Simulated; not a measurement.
# I4Bi4, PBE: a self-consistent calculation at fixed positions

Program: an electronic-structure code (development build), plane waves with its own PAW datasets. The cell is strained, with displaced atoms. It was generated, and needn't be a real material.

## Input

Lengths are in Å, energies in eV and positions fractional. Keys for the starting density, mixing and convergence are left out.

```yaml
crystal:
  lattice:
    - [-0.029144, 4.44372, -0.01167]
    - [7.117455, -2.269181, 0.03191]
    - [3.143317, 0.005125, -10.167979]
  atoms:
    - { symbol: I, position: [0.834985, 0.717329, 0.610683] }
    - { symbol: I, position: [0.223199, 0.309029, 0.361605] }
    - { symbol: Bi, position: [0.15719, 0.400829, 0.690923] }
    - { symbol: Bi, position: [0.771656, 0.59622, 0.29177] }
    - { symbol: Bi, position: [0.897206, 0.682645, 0.958849] }
    - { symbol: Bi, position: [0.195193, 0.333688, 0.029259] }
    - { symbol: I, position: [0.438853, 0.0424, 0.783513] }
    - { symbol: I, position: [0.404565, 0.898552, 0.206473] }
kpoints:
  mp_grid: { grid: [4, 3, 2], shift: [0.5, 0.0, 0.0] }
magnetization:
  spin_polarized: false
scf:
  occupations: { method: fermi_dirac }
  lower_state_search: "off"
hamiltonian:
  pseudopotentials: { kind: paw }
  xc: pbe
basis:
  ecutwfc: 420
```

## Result

- Free energy: -79638.0843 eV per cell, -9954.7605 eV per atom (its zero depends on the PAW datasets)
- Energy extrapolated to zero smearing: -79638.0663 eV per cell
- Valence electrons: 128
- k-points at the start of the run: 12
- Spin: not polarised

Electrons near each atom are the smooth valence density's integral over a sphere (radii in Å: I 1.40, Bi 1.40). The spheres may overlap, only waves up to 11 Å⁻¹ are summed, and the values aren't ionic charges.

| Atom | Electrons |
|---|---|
| I 1 | 15.05 |
| I 2 | 15.17 |
| Bi 3 | 12.62 |
| Bi 4 | 12.78 |
| Bi 5 | 12.70 |
| Bi 6 | 12.68 |
| I 7 | 15.06 |
| I 8 | 15.10 |

Long-wave Fourier components of the smooth valence density, as the integral over the cell of the density times exp(-iG·r), in electrons:

| h k l | d, Å | Re | Im |
|---|---|---|---|
| 0 0 1 | 10.179 | 3.66 | -1.20 |
| 0 1 0 | 6.793 | -14.7 | 6.15 |
| 0 1 1 | 6.611 | 8.47 | 5.59 |
| 0 0 2 | 5.090 | -21.8 | -1.93 |
| 0 1 -1 | 5.015 | 5.46 | -4.16 |
| 0 1 2 | 4.801 | -0.62 | -1.22 |
| 1 -1 0 | 4.241 | 11.6 | -10.4 |
| 1 0 0 | 4.206 | 5.21 | -15.5 |
| 1 -1 -1 | 4.040 | -16.0 | 2.22 |
| 1 0 1 | 4.025 | -6.75 | 0.22 |
| 1 -1 1 | 3.800 | -7.94 | -6.65 |
| 1 0 -1 | 3.763 | 1.57 | -11.9 |
| 0 1 -2 | 3.600 | -26.9 | 1.05 |
| 0 2 1 | 3.548 | 16.3 | 5.58 |

This state isn't known to be the ground state.
